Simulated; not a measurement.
# Te6Rb2Hf2Ag2, PBE: a self-consistent calculation at fixed positions

Program: an electronic-structure code (development build), plane waves with its own PAW datasets. The cell is disordered. It was generated, and needn't be a real material.

## Input

Lengths are in Å, energies in eV and positions fractional. Keys for the starting density, mixing and convergence are left out.

```yaml
crystal:
  lattice:
    - [6.227063, -1.604416, 0.805723]
    - [0.529478, 7.040232, 1.537195]
    - [0.384057, 0.629276, 9.339021]
  atoms:
    - { symbol: Te, position: [0.263515, 0.451847, 0.15733] }
    - { symbol: Te, position: [0.659674, 0.446199, 0.796582] }
    - { symbol: Rb, position: [0.294589, 0.966988, 0.325501] }
    - { symbol: Rb, position: [0.810976, 0.548114, 0.347189] }
    - { symbol: Te, position: [0.917992, 0.182485, 0.705669] }
    - { symbol: Te, position: [0.749137, 0.815812, 0.958795] }
    - { symbol: Hf, position: [0.854625, 0.114897, 0.145924] }
    - { symbol: Hf, position: [0.582104, 0.873296, 0.640477] }
    - { symbol: Te, position: [0.241339, 0.853503, 0.974708] }
    - { symbol: Te, position: [0.072167, 0.791704, 0.709687] }
    - { symbol: Ag, position: [0.188869, 0.407722, 0.857405] }
    - { symbol: Ag, position: [0.273878, 0.459417, 0.482088] }
kpoints:
  mp_grid: { grid: [3, 3, 2], shift: [0.5, 0.5, 0.0] }
magnetization:
  spin_polarized: false
scf:
  occupations: { method: methfessel_paxton, width: 0.0184 }
  lower_state_search: "off"
hamiltonian:
  pseudopotentials: { kind: paw }
  xc: pbe
basis:
  ecutwfc: 420
```

## Result

- Free energy: -95032.9439 eV per cell, -7919.4120 eV per atom (its zero depends on the PAW datasets)
- Energy extrapolated to zero smearing: -95032.9438 eV per cell
- Valence electrons: 204
- k-points at the start of the run: 10
- Spin: not polarised

Electrons near each atom are the smooth valence density's integral over a sphere (radii in Å: Te 1.40, Rb 1.40, Hf 1.40, Ag 1.40). The spheres may overlap, only waves up to 11 Å⁻¹ are summed, and the values aren't ionic charges.

| Atom | Electrons |
|---|---|
| Te 1 | 14.04 |
| Te 2 | 14.02 |
| Rb 3 | 7.50 |
| Rb 4 | 7.47 |
| Te 5 | 14.07 |
| Te 6 | 14.05 |
| Hf 7 | 23.56 |
| Hf 8 | 23.59 |
| Te 9 | 14.00 |
| Te 10 | 14.09 |
| Ag 11 | 17.94 |
| Ag 12 | 17.91 |

Long-wave Fourier components of the smooth valence density, as its integral over the cell times exp(-iG·r), in electrons:

| h k l | d, Å | Re | Im |
|---|---|---|---|
| 0 0 1 | 8.816 | 18.1 | 34.5 |
| 0 1 0 | 6.802 | -0.26 | 7.14 |
| 0 1 1 | 6.428 | -11.3 | -4.68 |
| 1 0 0 | 6.287 | 15.1 | -4.73 |
| 1 0 1 | 5.675 | 9.45 | 0.78 |
| 1 -1 0 | 5.145 | 5.27 | 58.4 |
| 0 1 -1 | 4.726 | 26.4 | -2.59 |
| 1 0 -1 | 4.699 | 25.5 | 9.41 |
| 1 -1 -1 | 4.590 | 4.09 | 2.06 |
| 0 0 2 | 4.408 | -17.0 | -18.6 |
| 1 1 1 | 4.405 | 25.3 | -7.23 |
| 0 1 2 | 4.363 | -3.58 | -21.0 |
| 1 -1 1 | 4.311 | 7.55 | -1.39 |
| 1 1 0 | 4.224 | 5.18 | 16.1 |

This state isn't known to be the ground state.
